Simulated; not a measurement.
# Cu5Er, r2SCAN: a self-consistent calculation at fixed positions

Program: an electronic-structure code (development build), plane waves with its own PAW datasets. The cell matches entry 1524136 of the Crystallography Open Database, at 1.004 times its volume per atom.

## Input

Lengths are in Å, energies in eV and positions fractional. Keys for the starting density, mixing and convergence are left out.

```yaml
crystal:
  lattice:
    - [0.0, 3.505834, 3.505834]
    - [3.505834, 0.0, 3.505834]
    - [3.505834, 3.505834, 0.0]
  atoms:
    - { symbol: Cu, position: [0.625, 0.625, 0.625] }
    - { symbol: Cu, position: [0.125, 0.625, 0.625] }
    - { symbol: Cu, position: [0.625, 0.625, 0.125] }
    - { symbol: Cu, position: [0.625, 0.125, 0.625] }
    - { symbol: Cu, position: [0.25, 0.25, 0.25] }
    - { symbol: Er, position: [0.0, 0.0, 0.0] }
kpoints:
  mp_grid: { grid: [5, 5, 5], shift: [0.0, 0.0, 0.0] }
magnetization:
  spin_polarized: false
scf:
  occupations: { method: fermi_dirac }
  lower_state_search: standard
hamiltonian:
  pseudopotentials: { kind: paw }
  xc: r2scan
basis:
  ecutwfc: 500
```

## Result

- Free energy: -45253.6095 eV per cell, -7542.2682 eV per atom (its zero depends on the PAW datasets)
- Energy extrapolated to zero smearing: -45253.3930 eV per cell
- Valence electrons: 117
- k-points at the start of the run: 63 (the crystal's symmetry wasn't imposed)
- Spin: not polarised

Electrons near each atom are the smooth valence density's integral over a sphere (radii in Å: Cu 1.40, Er 1.40). The spheres may overlap, only waves up to 11 Å⁻¹ are summed, and the values aren't ionic charges.

| Atom | Electrons |
|---|---|
| Cu 1 | 18.78 |
| Cu 2 | 18.78 |
| Cu 3 | 18.78 |
| Cu 4 | 18.78 |
| Cu 5 | 18.17 |
| Er 6 | 19.88 |

Long-wave Fourier components of the smooth valence density, as its integral over the cell times exp(-iG·r), in electrons:

| h k l | d, Å | Re | Im |
|---|---|---|---|
| 0 0 1 | 4.048 | -5.96 | 6.74 |
| 0 1 0 | 4.048 | -5.96 | 6.74 |
| 1 0 0 | 4.048 | -5.96 | 6.74 |
| 1 1 1 | 4.048 | -5.96 | -6.74 |
| 0 1 1 | 3.506 | 0.34 | 0.00 |
| 1 0 1 | 3.506 | 0.34 | 0.00 |
| 1 1 0 | 3.506 | 0.34 | 0.00 |
| 0 1 -1 | 2.479 | 25.8 | 0.00 |
| 1 0 -1 | 2.479 | 25.8 | 0.00 |
| 1 1 2 | 2.479 | 25.8 | 0.00 |
| 1 -1 0 | 2.479 | 25.8 | 0.00 |
| 1 2 1 | 2.479 | 25.8 | 0.00 |
| 2 1 1 | 2.479 | 25.8 | 0.00 |
| 0 1 2 | 2.114 | 27.7 | 28.6 |

This state isn't known to be the ground state.
